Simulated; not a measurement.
# BeRh, ωPBEh: a self-consistent calculation at fixed positions

Program: an electronic-structure code (development build), plane waves with its own PAW datasets. The cell is a crystal's, with a point defect. It was generated, and needn't be a real material.

## Input

Lengths are in Å, energies in eV and positions fractional. Keys for the starting density, mixing and convergence are left out.

```yaml
crystal:
  lattice:
    - [2.870363, 0.023643, 0.040338]
    - [0.023643, 2.857069, -0.02466]
    - [0.040338, -0.02466, 2.981231]
  atoms:
    - { symbol: Be, position: [0.477692, 0.532888, 0.496732] }
    - { symbol: Rh, position: [0.018091, 0.918661, 0.99024] }
kpoints:
  mp_grid: { grid: [4, 4, 4], shift: [0, 0, 0] }
magnetization:
  spin_polarized: false
scf:
  occupations: { method: fermi_dirac }
hamiltonian:
  pseudopotentials: { kind: paw }
  xc: wpbeh
basis:
  ecutwfc: 420
```

## Result

The hybrid ran on the mesh above. Its free energy and density were then corrected to a 6×6×6 mesh, by adding the change that a PBE run showed between the two meshes.

- Free energy: -6496.5353 eV per cell, -3248.2677 eV per atom (its zero depends on the PAW datasets)
- Valence electrons: 19
- k-points at the start of the run: 36
- Spin: not polarised

Electrons near each atom are the smooth valence density's integral over a sphere (radii in Å: Be 1.31, Rh 1.40). The spheres may overlap, only waves up to 11 Å⁻¹ are summed, and the values aren't ionic charges.

| Atom | Electrons |
|---|---|
| Be 1 | 2.11 |
| Rh 2 | 16.37 |

Long-wave Fourier components of the smooth valence density, as its integral over the cell times exp(-iG·r), in electrons:

| h k l | d, Å | Re | Im |
|---|---|---|---|
| 0 0 1 | 2.980 | 10.1 | 0.65 |
| 1 0 0 | 2.869 | 9.80 | -1.27 |
| 0 1 0 | 2.857 | 8.47 | 5.20 |
| 1 0 1 | 2.096 | 7.19 | -0.36 |
| 0 1 -1 | 2.080 | 6.39 | 3.03 |
| 0 1 1 | 2.045 | 5.80 | 3.68 |
| 1 1 0 | 2.042 | 6.38 | 2.64 |
| 1 0 -1 | 2.039 | 6.77 | -1.17 |
| 1 -1 0 | 2.007 | 5.42 | -3.87 |
| 1 1 1 | 1.690 | 4.51 | 2.20 |
| 1 -1 1 | 1.690 | 4.26 | -2.64 |
| 1 1 -1 | 1.678 | 4.68 | 1.60 |
| 1 -1 -1 | 1.641 | 3.70 | -2.94 |
| 0 0 2 | 1.490 | 3.60 | 0.44 |

This state isn't known to be the ground state.
